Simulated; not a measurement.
# Sb2Be2Na2, PBE: a self-consistent calculation at fixed positions

Program: an electronic-structure code (development build), plane waves with its own PAW datasets. The cell is strained, with displaced atoms. It was generated, and needn't be a real material.

## Input

Lengths are in Å, energies in eV and positions fractional. Keys for the starting density, mixing and convergence are left out.

```yaml
crystal:
  lattice:
    - [4.043818, 0.008808, 0.035153]
    - [-2.014281, 3.464745, -0.02063]
    - [0.07906, -0.00793, 9.07469]
  atoms:
    - { symbol: Sb, position: [0.346405, 0.681201, 0.250182] }
    - { symbol: Sb, position: [0.70565, 0.337419, 0.745928] }
    - { symbol: Be, position: [0.332245, 0.66543, 0.74907] }
    - { symbol: Be, position: [0.660438, 0.335787, 0.249715] }
    - { symbol: Na, position: [0.016181, 0.993336, 0.003373] }
    - { symbol: Na, position: [0.999839, 0.993387, 0.497851] }
kpoints:
  mp_grid: { grid: [5, 5, 2], shift: [0.5, 0.5, 0.5] }
magnetization:
  spin_polarized: false
scf:
  occupations: { method: gaussian, width: 0.2842 }
  lower_state_search: "off"
hamiltonian:
  pseudopotentials: { kind: paw }
  xc: pbe
basis:
  ecutwfc: 420
```

## Result

- Free energy: -16128.0795 eV per cell, -2688.0133 eV per atom (its zero depends on the PAW datasets)
- Energy extrapolated to zero smearing: -16128.0786 eV per cell
- Valence electrons: 52
- k-points at the start of the run: 25
- Spin: not polarised

Electrons near each atom are the smooth valence density's integral over a sphere (radii in Å: Sb 1.40, Be 1.31, Na 1.40). The spheres may overlap, only waves up to 11 Å⁻¹ are summed, and the values aren't ionic charges.

| Atom | Electrons |
|---|---|
| Sb 1 | 13.41 |
| Sb 2 | 13.41 |
| Be 3 | 2.06 |
| Be 4 | 2.05 |
| Na 5 | 8.27 |
| Na 6 | 8.28 |

Long-wave Fourier components of the smooth valence density, as the integral over the cell of the density times exp(-iG·r), in electrons:

| h k l | d, Å | Re | Im |
|---|---|---|---|
| 0 0 1 | 9.074 | -0.39 | -0.29 |
| 0 0 2 | 4.537 | -10.5 | -0.71 |
| 1 0 0 | 3.500 | 4.73 | 0.68 |
| 1 -1 0 | 3.487 | 1.33 | -0.05 |
| 0 1 0 | 3.469 | 3.81 | 1.14 |
| 1 0 1 | 3.281 | -15.9 | 1.70 |
| 1 -1 1 | 3.272 | 14.2 | -2.42 |
| 1 0 -1 | 3.250 | 15.9 | -3.53 |
| 0 1 -1 | 3.242 | -15.4 | 1.41 |
| 0 1 1 | 3.238 | 15.7 | -1.02 |
| 1 -1 -1 | 3.237 | -13.8 | 1.33 |
| 0 0 3 | 3.025 | 0.72 | -0.67 |
| 1 0 2 | 2.790 | 20.8 | -1.77 |
| 1 -1 2 | 2.786 | 22.8 | -2.03 |

This state isn't known to be the ground state.
